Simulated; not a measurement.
# KCuF3, a composed functional: a self-consistent calculation at fixed positions

Program: an electronic-structure code (development build), plane waves with its own PAW datasets. The cell is a known structure type with other elements put in, at an estimated volume. It was generated, and needn't be a real material.

## Input

Lengths are in Å, energies in eV and positions fractional. Keys for the starting density, mixing and convergence are left out.

```yaml
crystal:
  lattice:
    - [4.040551, 0.0, 0.0]
    - [0.0, 4.040551, 0.0]
    - [0.0, 0.0, 4.040551]
  atoms:
    - { symbol: K, position: [0.0, 0.0, 0.0] }
    - { symbol: Cu, position: [0.5, 0.5, 0.5], spin: 1.0 }
    - { symbol: F, position: [0.5, 0.5, 0.0] }
    - { symbol: F, position: [0.0, 0.5, 0.5] }
    - { symbol: F, position: [0.5, 0.0, 0.5] }
kpoints:
  mp_grid: { grid: [5, 5, 5], shift: [0, 0, 0] }
magnetization:
  spin_polarized: true
scf:
  occupations: { method: fermi_dirac }
hamiltonian:
  pseudopotentials: { kind: paw }
  xc:
    exchange: pbe
    correlation: pbe
    exx: [{ coeff: 0.224, omega: 0.783 }, { coeff: 0.106 }]
basis:
  ecutwfc: 420
```

## Result

- Free energy: -10589.5712 eV per cell, -2117.9142 eV per atom (its zero depends on the PAW datasets)
- Energy extrapolated to zero smearing: -10589.5711 eV per cell
- Valence electrons: 49
- k-points at the start of the run: 10
- Spin: collinear
- Total spin moment of the cell: about 1.0 μB

Electrons near each atom are the smooth valence density's integral over a sphere (radii in Å: K 1.40, Cu 1.40, F 0.96). The spheres may overlap, only waves up to 11 Å⁻¹ are summed, and the values aren't ionic charges. The spin moments are the program's own, from other spheres that don't overlap.

| Atom | Electrons | Spin moment, μB |
|---|---|---|
| K 1 | 7.86 | 0.00 |
| Cu 2 | 18.64 | 0.86 |
| F 3 | 6.75 | 0.08 |
| F 4 | 6.77 | 0.03 |
| F 5 | 6.77 | 0.03 |

Long-wave Fourier components of the smooth valence density, as the integral over the cell of the density times exp(-iG·r), in electrons:

| h k l | d, Å | Re | Im |
|---|---|---|---|
| 0 0 1 | 4.041 | -15.9 | 0.00 |
| 0 1 0 | 4.041 | -15.8 | 0.00 |
| 1 0 0 | 4.041 | -15.8 | 0.00 |
| 0 1 1 | 2.857 | 13.5 | 0.00 |
| 0 1 -1 | 2.857 | 13.5 | 0.00 |
| 1 0 1 | 2.857 | 13.5 | 0.00 |
| 1 0 -1 | 2.857 | 13.5 | 0.00 |
| 1 1 0 | 2.857 | 13.4 | 0.00 |
| 1 -1 0 | 2.857 | 13.4 | 0.00 |
| 1 1 1 | 2.333 | 5.12 | 0.00 |
| 1 1 -1 | 2.333 | 5.12 | 0.00 |
| 1 -1 1 | 2.333 | 5.12 | 0.00 |
| 1 -1 -1 | 2.333 | 5.12 | 0.00 |
| 0 0 2 | 2.020 | 26.8 | 0.00 |

This state isn't known to be the ground state.
